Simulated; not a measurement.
# B4S5Sr2, PBE: a self-consistent calculation at fixed positions

Program: an electronic-structure code (development build), plane waves with its own PAW datasets. The cell is a crystal's, with a point defect. It was generated, and needn't be a real material.

## Input

Lengths are in Å, energies in eV and positions fractional. Keys for the starting density, mixing and convergence are left out.

```yaml
crystal:
  lattice:
    - [-5.692427, 0.062588, -0.006146]
    - [2.852501, 0.026025, 6.304333]
    - [2.789723, 5.418528, 0.053643]
  atoms:
    - { symbol: B, position: [0.519927, 0.998529, 0.016828] }
    - { symbol: B, position: [0.494535, 0.245851, 0.673344] }
    - { symbol: B, position: [0.772406, 0.24166, 0.33724] }
    - { symbol: B, position: [0.520278, 0.739784, 0.31134] }
    - { symbol: S, position: [0.207302, 0.727653, 0.67031] }
    - { symbol: S, position: [0.241575, 0.504899, 0.502371] }
    - { symbol: S, position: [0.71337, 0.496484, 0.503628] }
    - { symbol: Sr, position: [0.106245, 0.273699, 0.014185] }
    - { symbol: Sr, position: [0.83228, 0.697222, 0.004197] }
    - { symbol: S, position: [0.974891, 0.982759, 0.506743] }
    - { symbol: S, position: [0.518359, 0.965166, 0.517343] }
kpoints:
  mp_grid: { grid: [4, 3, 4], shift: [0.0, 0.0, 0.0] }
magnetization:
  spin_polarized: false
scf:
  occupations: { method: fermi_dirac }
  lower_state_search: "off"
hamiltonian:
  pseudopotentials: { kind: paw }
  xc: pbe
basis:
  ecutwfc: 420
```

## Result

- Free energy: -12214.4623 eV per cell, -1110.4057 eV per atom (its zero depends on the PAW datasets)
- Energy extrapolated to zero smearing: -12214.3829 eV per cell
- Valence electrons: 62
- k-points at the start of the run: 26
- Spin: not polarised

Electrons near each atom are the smooth valence density's integral over a sphere (radii in Å: B 1.15, S 1.32, Sr 1.40). The spheres may overlap, only waves up to 11 Å⁻¹ are summed, and the values aren't ionic charges.

| Atom | Electrons |
|---|---|
| B 1 | 2.17 |
| B 2 | 2.34 |
| B 3 | 2.32 |
| B 4 | 2.44 |
| S 5 | 5.56 |
| S 6 | 5.44 |
| S 7 | 5.43 |
| Sr 8 | 7.98 |
| Sr 9 | 7.98 |
| S 10 | 5.25 |
| S 11 | 5.39 |

Long-wave Fourier components of the smooth valence density, as its integral over the cell times exp(-iG·r), in electrons:

| h k l | d, Å | Re | Im |
|---|---|---|---|
| 0 1 0 | 6.300 | -1.97 | 3.68 |
| 0 0 1 | 5.448 | -6.69 | 1.75 |
| 1 0 0 | 4.730 | 2.91 | 1.31 |
| 1 -1 0 | 4.709 | 0.58 | 2.65 |
| 1 -1 -1 | 4.665 | 2.82 | 2.36 |
| 1 0 -1 | 4.632 | 2.88 | 1.59 |
| 0 1 1 | 4.159 | -2.67 | -2.19 |
| 0 1 -1 | 4.084 | 1.34 | -2.13 |
| 1 1 0 | 3.250 | -5.38 | -0.75 |
| 1 -2 -1 | 3.233 | -7.71 | -2.57 |
| 1 -2 0 | 3.229 | -7.75 | 2.50 |
| 1 1 -1 | 3.200 | -8.25 | -4.86 |
| 0 2 0 | 3.150 | -3.13 | -1.00 |
| 1 0 1 | 3.013 | 8.74 | 1.32 |

This state isn't known to be the ground state.
